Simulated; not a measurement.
# Cu4Sb, r2SCAN: a self-consistent calculation at fixed positions

Program: an electronic-structure code (development build), plane waves with its own PAW datasets. The cell is a crystal's, with a point defect. It was generated, and needn't be a real material.

## Input

Lengths are in Å, energies in eV and positions fractional. Keys for the starting density, mixing and convergence are left out.

```yaml
crystal:
  lattice:
    - [3.987558, -0.015299, -0.001677]
    - [-0.015299, 4.017676, 0.042919]
    - [-0.002559, 0.065485, 6.135571]
  atoms:
    - { symbol: Cu, position: [0.022946, 0.984982, 0.974294] }
    - { symbol: Cu, position: [0.48287, 0.503025, 0.014454] }
    - { symbol: Cu, position: [0.936633, 0.521605, 0.251921] }
    - { symbol: Cu, position: [0.494173, 0.010752, 0.720914] }
    - { symbol: Sb, position: [0.460685, 0.011751, 0.325105] }
kpoints:
  mp_grid: { grid: [5, 5, 3], shift: [0.0, 0.0, 0.5] }
magnetization:
  spin_polarized: false
scf:
  occupations: { method: fermi_dirac }
  lower_state_search: "off"
hamiltonian:
  pseudopotentials: { kind: paw }
  xc: r2scan
basis:
  ecutwfc: 500
```

## Result

- Free energy: -33021.6123 eV per cell, -6604.3225 eV per atom (its zero depends on the PAW datasets)
- Energy extrapolated to zero smearing: -33021.5812 eV per cell
- Valence electrons: 91
- k-points at the start of the run: 38
- Spin: not polarised

Electrons near each atom are the smooth valence density's integral over a sphere (radii in Å: Cu 1.40, Sb 1.40). The spheres may overlap, only waves up to 11 Å⁻¹ are summed, and the values aren't ionic charges.

| Atom | Electrons |
|---|---|
| Cu 1 | 18.37 |
| Cu 2 | 18.45 |
| Cu 3 | 18.47 |
| Cu 4 | 18.40 |
| Sb 5 | 13.10 |

Long-wave Fourier components of the smooth valence density, as its integral over the cell times exp(-iG·r), in electrons:

| h k l | d, Å | Re | Im |
|---|---|---|---|
| 0 0 1 | 6.135 | 25.8 | -10.5 |
| 0 1 0 | 4.017 | 10.8 | 2.16 |
| 1 0 0 | 3.987 | -11.8 | -1.03 |
| 0 1 1 | 3.394 | -5.02 | 27.6 |
| 1 0 -1 | 3.344 | 2.08 | 14.2 |
| 1 0 1 | 3.342 | 11.3 | -19.6 |
| 0 1 -1 | 3.328 | -9.41 | -23.1 |
| 0 0 2 | 3.067 | -5.35 | 4.27 |
| 1 -1 0 | 2.841 | -6.51 | -13.0 |
| 1 1 0 | 2.819 | -7.89 | -4.16 |
| 1 -1 -1 | 2.593 | 39.3 | -5.82 |
| 1 1 1 | 2.576 | 27.8 | 8.47 |
| 1 -1 1 | 2.563 | 25.0 | 5.65 |
| 1 1 -1 | 2.548 | 37.3 | -6.24 |

This state isn't known to be the ground state.
